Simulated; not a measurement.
# S4HgIn2, r2SCAN: a self-consistent calculation at fixed positions

Program: an electronic-structure code (development build), plane waves with its own PAW datasets. The cell is a slab in vacuum. It was generated, and needn't be a real material.

## Input

Lengths are in Å, energies in eV and positions fractional. Keys for the starting density, mixing and convergence are left out.

```yaml
crystal:
  lattice:
    - [6.844134, 0.0, 0.0]
    - [-2.652583, 6.497641, 0.0]
    - [0.0, 0.0, 19.13530508]
  atoms:
    - { symbol: S, position: [0.773382, 0.757234, 0.53800588] }
    - { symbol: S, position: [0.202701, 0.745772, 0.4442051] }
    - { symbol: S, position: [0.265529, 0.266539, 0.55579491] }
    - { symbol: S, position: [0.745468, 0.293063, 0.446391] }
    - { symbol: Hg, position: [0.377922, 0.653014, 0.54655094] }
    - { symbol: In, position: [0.368869, 0.131944, 0.44436394] }
    - { symbol: In, position: [0.882575, 0.155628, 0.54300817] }
kpoints:
  mp_grid: { grid: [3, 3, 1], shift: [0.0, 0.0, 0.0] }
magnetization:
  spin_polarized: false
scf:
  occupations: { method: fermi_dirac }
  lower_state_search: "off"
hamiltonian:
  pseudopotentials: { kind: paw }
  xc: r2scan
efield:
  axis: 3
  dipole_correction: true
basis:
  ecutwfc: 500
```

## Result

- Free energy: -28674.4602 eV per cell, -4096.3515 eV per atom (its zero depends on the PAW datasets)
- Energy extrapolated to zero smearing: -28674.4453 eV per cell
- Valence electrons: 70
- k-points at the start of the run: 5
- Spin: not polarised

Electrons near each atom are the smooth valence density's integral over a sphere (radii in Å: S 1.32, Hg 1.40, In 1.40). The spheres may overlap, only waves up to 11 Å⁻¹ are summed, and the values aren't ionic charges.

| Atom | Electrons |
|---|---|
| S 1 | 5.11 |
| S 2 | 5.16 |
| S 3 | 5.31 |
| S 4 | 5.28 |
| Hg 5 | 18.56 |
| In 6 | 11.38 |
| In 7 | 11.37 |

Long-wave Fourier components of the smooth valence density, as its integral over the cell times exp(-iG·r), in electrons:

| h k l | d, Å | Re | Im |
|---|---|---|---|
| 0 0 1 | 19.135 | -65.5 | 4.15 |
| 0 0 2 | 9.568 | 53.3 | -7.94 |
| 0 1 0 | 6.498 | 1.81 | -2.20 |
| 0 0 3 | 6.378 | -36.2 | 11.0 |
| 1 0 0 | 6.337 | -10.5 | -12.5 |
| 0 1 1 | 6.153 | -5.44 | -1.51 |
| 0 1 -1 | 6.153 | 2.15 | 5.29 |
| 1 0 1 | 6.015 | 9.17 | 12.1 |
| 1 0 -1 | 6.015 | 10.3 | 10.9 |
| 1 -1 0 | 5.751 | -2.98 | 13.8 |
| 1 -1 1 | 5.508 | -9.17 | -8.73 |
| 1 -1 -1 | 5.508 | 14.6 | -17.9 |
| 0 1 2 | 5.375 | 8.24 | 5.16 |
| 0 1 -2 | 5.375 | -5.85 | -7.25 |

This state isn't known to be the ground state.
